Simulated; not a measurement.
# Yb2Mn4Sb4, r2SCAN: a self-consistent calculation at fixed positions

Program: an electronic-structure code (development build), plane waves with its own PAW datasets. The cell matches entry 1525187 of the Crystallography Open Database, at 1.025 times its volume per atom.

## Input

Lengths are in Å, energies in eV and positions fractional. Keys for the starting density, mixing and convergence are left out.

```yaml
crystal:
  lattice:
    - [2.27936899, 3.94798604, 0.0]
    - [6.83810696, -3.94798604, 0.0]
    - [0.0, 0.0, 7.49943648]
  atoms:
    - { symbol: Yb, position: [0.0, 0.0, 0.0], spin: 1.0 }
    - { symbol: Yb, position: [0.5, 0.5, 0.0], spin: 1.0 }
    - { symbol: Mn, position: [0.0, 0.3333, 0.62], spin: 4.5 }
    - { symbol: Mn, position: [0.5, 0.8333, 0.62], spin: 4.5 }
    - { symbol: Mn, position: [0.0, 0.6667, 0.38], spin: 4.5 }
    - { symbol: Mn, position: [0.5, 0.1667, 0.38], spin: 4.5 }
    - { symbol: Sb, position: [0.0, 0.3333, 0.26], spin: 0.0 }
    - { symbol: Sb, position: [0.5, 0.8333, 0.26], spin: 0.0 }
    - { symbol: Sb, position: [0.0, 0.6667, 0.74], spin: 0.0 }
    - { symbol: Sb, position: [0.5, 0.1667, 0.74], spin: 0.0 }
kpoints:
  mp_grid: { grid: [4, 3, 3], shift: [0.5, 0.5, 0.0] }
magnetization:
  spin_polarized: true
scf:
  occupations: { method: fermi_dirac }
hamiltonian:
  pseudopotentials: { kind: paw }
  xc: r2scan
basis:
  ecutwfc: 500
```

## Result

- Free energy: -69230.3688 eV per cell, -6923.0369 eV per atom (its zero depends on the PAW datasets)
- Energy extrapolated to zero smearing: -69230.2856 eV per cell
- Valence electrons: 168
- k-points at the start of the run: 18 (the crystal's symmetry wasn't imposed)
- Spin: collinear
- Total spin moment of the cell: about 0.0 μB

Electrons near each atom are the smooth valence density's integral over a sphere (radii in Å: Yb 1.40, Mn 1.40, Sb 1.40). The spheres may overlap, only waves up to 11 Å⁻¹ are summed, and the values aren't ionic charges. The spin moments are the program's own, from other spheres that don't overlap.

| Atom | Electrons | Spin moment, μB |
|---|---|---|
| Yb 1 | 21.95 | 0.00 |
| Yb 2 | 21.95 | 0.00 |
| Mn 3 | 13.98 | 4.21 |
| Mn 4 | 13.98 | 4.21 |
| Mn 5 | 13.98 | -4.21 |
| Mn 6 | 13.98 | -4.21 |
| Sb 7 | 13.32 | 0.01 |
| Sb 8 | 13.32 | 0.01 |
| Sb 9 | 13.32 | -0.01 |
| Sb 10 | 13.32 | -0.01 |

Long-wave Fourier components of the smooth valence density, as its integral over the cell times exp(-iG·r), in electrons:

| h k l | d, Å | Re | Im |
|---|---|---|---|
| 0 0 1 | 7.499 | 0.26 | 0.00 |
| 1 -1 0 | 3.948 | -7.80 | 0.00 |
| 1 1 0 | 3.948 | -7.80 | 0.00 |
| 0 2 0 | 3.948 | -7.85 | 0.00 |
| 0 0 2 | 3.750 | -2.05 | 0.00 |
| 1 -1 1 | 3.494 | 61.3 | 0.00 |
| 1 -1 -1 | 3.494 | 45.0 | 0.00 |
| 1 1 1 | 3.494 | 45.0 | 0.00 |
| 1 1 -1 | 3.494 | 61.3 | 0.00 |
| 0 2 1 | 3.494 | 61.4 | 0.00 |
| 0 2 -1 | 3.494 | 45.0 | 0.00 |
| 1 -1 2 | 2.719 | 75.9 | 0.00 |
| 1 -1 -2 | 2.719 | 16.0 | 0.00 |
| 1 1 2 | 2.719 | 16.0 | 0.00 |

This state isn't known to be the ground state.
